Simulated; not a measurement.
# Ba2PbO6Cr, a composed functional: a self-consistent calculation at fixed positions

Program: an electronic-structure code (development build), plane waves with its own PAW datasets. The cell is a known structure type with other elements put in, at an estimated volume. It was generated, and needn't be a real material.

## Input

Lengths are in Å, energies in eV and positions fractional. Keys for the starting density, mixing and convergence are left out.

```yaml
crystal:
  lattice:
    - [0.0, 4.10394373, 4.10394373]
    - [4.10394373, 0.0, 4.10394373]
    - [4.10394373, 4.10394373, 0.0]
  atoms:
    - { symbol: Ba, position: [0.25, 0.25, 0.25] }
    - { symbol: Ba, position: [0.75, 0.75, 0.75] }
    - { symbol: Pb, position: [0.0, 0.0, 0.0] }
    - { symbol: O, position: [0.7575, 0.2425, 0.2425] }
    - { symbol: O, position: [0.2425, 0.7575, 0.2425] }
    - { symbol: O, position: [0.2425, 0.7575, 0.7575] }
    - { symbol: O, position: [0.7575, 0.2425, 0.7575] }
    - { symbol: O, position: [0.2425, 0.2425, 0.7575] }
    - { symbol: O, position: [0.7575, 0.7575, 0.2425] }
    - { symbol: Cr, position: [0.5, 0.5, 0.5] }
kpoints:
  mp_grid: { grid: [4, 4, 4], shift: [0.0, 0.0, 0.0] }
magnetization:
  spin_polarized: false
scf:
  occupations: { method: methfessel_paxton, width: 0.0306 }
  lower_state_search: "off"
hamiltonian:
  pseudopotentials: { kind: paw }
  xc: { exchange: { rpbe: 0.25, rpw86: 0.75 }, correlation: pbesol }
basis:
  ecutwfc: 420
```

## Result

- Free energy: -30841.0442 eV per cell, -3084.1044 eV per atom (its zero depends on the PAW datasets)
- Energy extrapolated to zero smearing: -30841.0438 eV per cell
- Valence electrons: 84
- k-points at the start of the run: 8
- Spin: not polarised

Electrons near each atom are the smooth valence density's integral over a sphere (radii in Å: Ba 1.40, Pb 1.40, O 0.95, Cr 1.40). The spheres may overlap, only waves up to 11 Å⁻¹ are summed, and the values aren't ionic charges.

| Atom | Electrons |
|---|---|
| Ba 1 | 7.39 |
| Ba 2 | 7.39 |
| Pb 3 | 13.05 |
| O 4 | 5.71 |
| O 5 | 5.71 |
| O 6 | 5.71 |
| O 7 | 5.71 |
| O 8 | 5.71 |
| O 9 | 5.71 |
| Cr 10 | 13.26 |

Long-wave Fourier components of the smooth valence density, as its integral over the cell times exp(-iG·r), in electrons:

| h k l | d, Å | Re | Im |
|---|---|---|---|
| 0 0 1 | 4.739 | 0.43 | 0.00 |
| 0 1 0 | 4.739 | 0.43 | 0.00 |
| 1 0 0 | 4.739 | 0.43 | 0.00 |
| 1 1 1 | 4.739 | 0.43 | 0.00 |
| 0 1 1 | 4.104 | 20.1 | 0.00 |
| 1 0 1 | 4.104 | 20.1 | 0.00 |
| 1 1 0 | 4.104 | 20.1 | 0.00 |
| 0 1 -1 | 2.902 | 13.8 | 0.00 |
| 1 0 -1 | 2.902 | 13.8 | 0.00 |
| 1 1 2 | 2.902 | 13.8 | 0.00 |
| 1 2 1 | 2.902 | 13.8 | 0.00 |
| 1 -1 0 | 2.902 | 13.8 | 0.00 |
| 2 1 1 | 2.902 | 13.8 | 0.00 |
| 0 1 2 | 2.475 | -2.37 | 0.00 |

This state isn't known to be the ground state.
